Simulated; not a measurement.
# ScRh3BLu3As3, a composed functional: a self-consistent calculation at fixed positions

Program: an electronic-structure code (development build), plane waves with its own PAW datasets. The cell is a stack of two films. It was generated, and needn't be a real material.

## Input

Lengths are in Å, energies in eV and positions fractional. Keys for the starting density, mixing and convergence are left out.

```yaml
crystal:
  lattice:
    - [3.896684, 0.219622, 0.000737]
    - [0.219622, 4.007846, 0.016239]
    - [0.002378, 0.052377, 13.343679]
  atoms:
    - { symbol: Sc, position: [0.443421, 0.996548, 0.074851] }
    - { symbol: Rh, position: [0.441581, 0.481998, 0.23972] }
    - { symbol: Rh, position: [0.931919, 0.014882, 0.235283] }
    - { symbol: Rh, position: [0.947587, 0.511249, 0.087253] }
    - { symbol: B, position: [0.947721, 0.478558, 0.238529] }
    - { symbol: Lu, position: [0.694046, 0.396322, 0.43967] }
    - { symbol: Lu, position: [0.205084, 0.899948, 0.668465] }
    - { symbol: Lu, position: [0.723201, 0.374046, 0.870244] }
    - { symbol: As, position: [0.213221, 0.89693, 0.437873] }
    - { symbol: As, position: [0.703779, 0.388794, 0.656881] }
    - { symbol: As, position: [0.199676, 0.876356, 0.876347] }
kpoints:
  mp_grid: { grid: [5, 5, 2], shift: [0.5, 0.5, 0.5] }
magnetization:
  spin_polarized: false
scf:
  occupations: { method: gaussian, width: 0.0251 }
  lower_state_search: "off"
hamiltonian:
  pseudopotentials: { kind: paw }
  xc: { exchange: r2scan, correlation: pbesol }
basis:
  ecutwfc: 500
```

## Result

- Free energy: -80457.5699 eV per cell, -7314.3245 eV per atom (its zero depends on the PAW datasets)
- Energy extrapolated to zero smearing: -80457.5688 eV per cell
- Valence electrons: 185
- k-points at the start of the run: 25
- Spin: not polarised

Electrons near each atom are the smooth valence density's integral over a sphere (radii in Å: Sc 1.40, Rh 1.40, B 1.15, Lu 1.40, As 1.40). The spheres may overlap, only waves up to 11 Å⁻¹ are summed, and the values aren't ionic charges.

| Atom | Electrons |
|---|---|
| Sc 1 | 9.54 |
| Rh 2 | 16.79 |
| Rh 3 | 16.68 |
| Rh 4 | 16.49 |
| B 5 | 3.87 |
| Lu 6 | 22.93 |
| Lu 7 | 22.90 |
| Lu 8 | 22.92 |
| As 9 | 14.31 |
| As 10 | 14.46 |
| As 11 | 14.44 |

Long-wave Fourier components of the smooth valence density, as its integral over the cell times exp(-iG·r), in electrons:

| h k l | d, Å | Re | Im |
|---|---|---|---|
| 0 0 1 | 13.343 | -2.70 | -2.50 |
| 0 0 2 | 6.672 | -12.3 | 3.01 |
| 0 0 3 | 4.448 | -11.6 | 0.46 |
| 0 1 0 | 3.989 | -12.0 | -8.51 |
| 1 0 0 | 3.879 | 4.85 | 10.4 |
| 0 1 1 | 3.830 | -7.75 | 9.34 |
| 0 1 -1 | 3.814 | -0.96 | -9.28 |
| 1 0 -1 | 3.725 | 2.28 | 3.97 |
| 1 0 1 | 3.724 | 13.0 | 2.31 |
| 0 1 2 | 3.436 | 3.95 | -11.6 |
| 0 1 -2 | 3.412 | -19.1 | 7.19 |
| 1 0 -2 | 3.354 | 11.6 | 17.1 |
| 1 0 2 | 3.353 | -19.1 | -1.21 |
| 0 0 4 | 3.336 | -29.0 | 42.9 |

This state isn't known to be the ground state.
